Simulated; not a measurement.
# Eu6S6, PBE: a self-consistent calculation at fixed positions

Program: an electronic-structure code (development build), plane waves with its own PAW datasets. The cell matches entry 1520921 of the Crystallography Open Database, at 1.032 times its volume per atom.

## Input

Lengths are in Å, energies in eV and positions fractional. Keys for the starting density, mixing and convergence are left out.

```yaml
crystal:
  lattice:
    - [2.91158097, 5.84509228, 14.97579403]
    - [2.91158097, 0.0, 14.97579403]
    - [-2.91158097, 0.0, 14.97579403]
  atoms:
    - { symbol: Eu, position: [0.0, 0.0, 0.0] }
    - { symbol: Eu, position: [0.5, 0.0, 0.5] }
    - { symbol: Eu, position: [0.498, 0.61409, 0.11209] }
    - { symbol: Eu, position: [0.998, 0.61409, 0.61209] }
    - { symbol: Eu, position: [0.498, 0.38991, 0.88791] }
    - { symbol: Eu, position: [0.998, 0.38991, 0.38791] }
    - { symbol: S, position: [0.495, 0.505, 0.0] }
    - { symbol: S, position: [0.995, 0.505, 0.5] }
    - { symbol: S, position: [0.4991, 0.09131, 0.59041] }
    - { symbol: S, position: [0.9991, 0.09131, 0.09041] }
    - { symbol: S, position: [0.4991, 0.91049, 0.40959] }
    - { symbol: S, position: [0.9991, 0.91049, 0.90959] }
kpoints:
  mp_grid: { grid: [3, 5, 3], shift: [0.0, 0.0, 0.5] }
magnetization:
  spin_polarized: true
scf:
  occupations: { method: fermi_dirac }
hamiltonian:
  pseudopotentials: { kind: paw }
  xc: pbe
basis:
  ecutwfc: 420
```

## Result

- Free energy: -58033.1526 eV per cell, -4836.0961 eV per atom (its zero depends on the PAW datasets)
- Energy extrapolated to zero smearing: -58032.9709 eV per cell
- Valence electrons: 138
- k-points at the start of the run: 23
- Spin: collinear
- Total spin moment of the cell: about 41.6 μB

Electrons near each atom are the smooth valence density's integral over a sphere (radii in Å: Eu 1.40, S 1.32). The spheres may overlap, only waves up to 11 Å⁻¹ are summed, and the values aren't ionic charges. The spin moments are the program's own, from other spheres that don't overlap.

| Atom | Electrons | Spin moment, μB |
|---|---|---|
| Eu 1 | 14.81 | 6.53 |
| Eu 2 | 14.81 | 6.53 |
| Eu 3 | 14.76 | 6.82 |
| Eu 4 | 14.76 | 6.82 |
| Eu 5 | 14.76 | 6.82 |
| Eu 6 | 14.76 | 6.82 |
| S 7 | 5.34 | -0.07 |
| S 8 | 5.34 | -0.07 |
| S 9 | 5.37 | -0.06 |
| S 10 | 5.37 | -0.06 |
| S 11 | 5.37 | -0.06 |
| S 12 | 5.37 | -0.06 |

Long-wave Fourier components of the smooth valence density, as its integral over the cell times exp(-iG·r), in electrons:

| h k l | d, Å | Re | Im |
|---|---|---|---|
| 1 1 1 | 14.976 | 65.3 | 0.00 |
| 2 2 2 | 7.488 | -30.0 | 0.00 |
| 3 3 3 | 4.992 | -7.35 | 0.00 |
| 0 1 0 | 4.087 | -6.97 | 0.64 |
| 2 1 0 | 4.087 | -6.97 | -0.64 |
| 1 0 1 | 4.087 | -6.97 | -0.64 |
| 1 0 -1 | 4.087 | -6.97 | -0.64 |
| 1 2 1 | 3.813 | 37.3 | -0.05 |
| 3 2 1 | 3.813 | 37.3 | 0.05 |
| 0 1 2 | 3.813 | 37.3 | -0.05 |
| 2 1 2 | 3.813 | 37.3 | 0.05 |
| 4 4 4 | 3.744 | 65.0 | 0.00 |
| 2 3 2 | 3.398 | 42.6 | -0.23 |
| 4 3 2 | 3.398 | 42.6 | 0.23 |

This state isn't known to be the ground state.
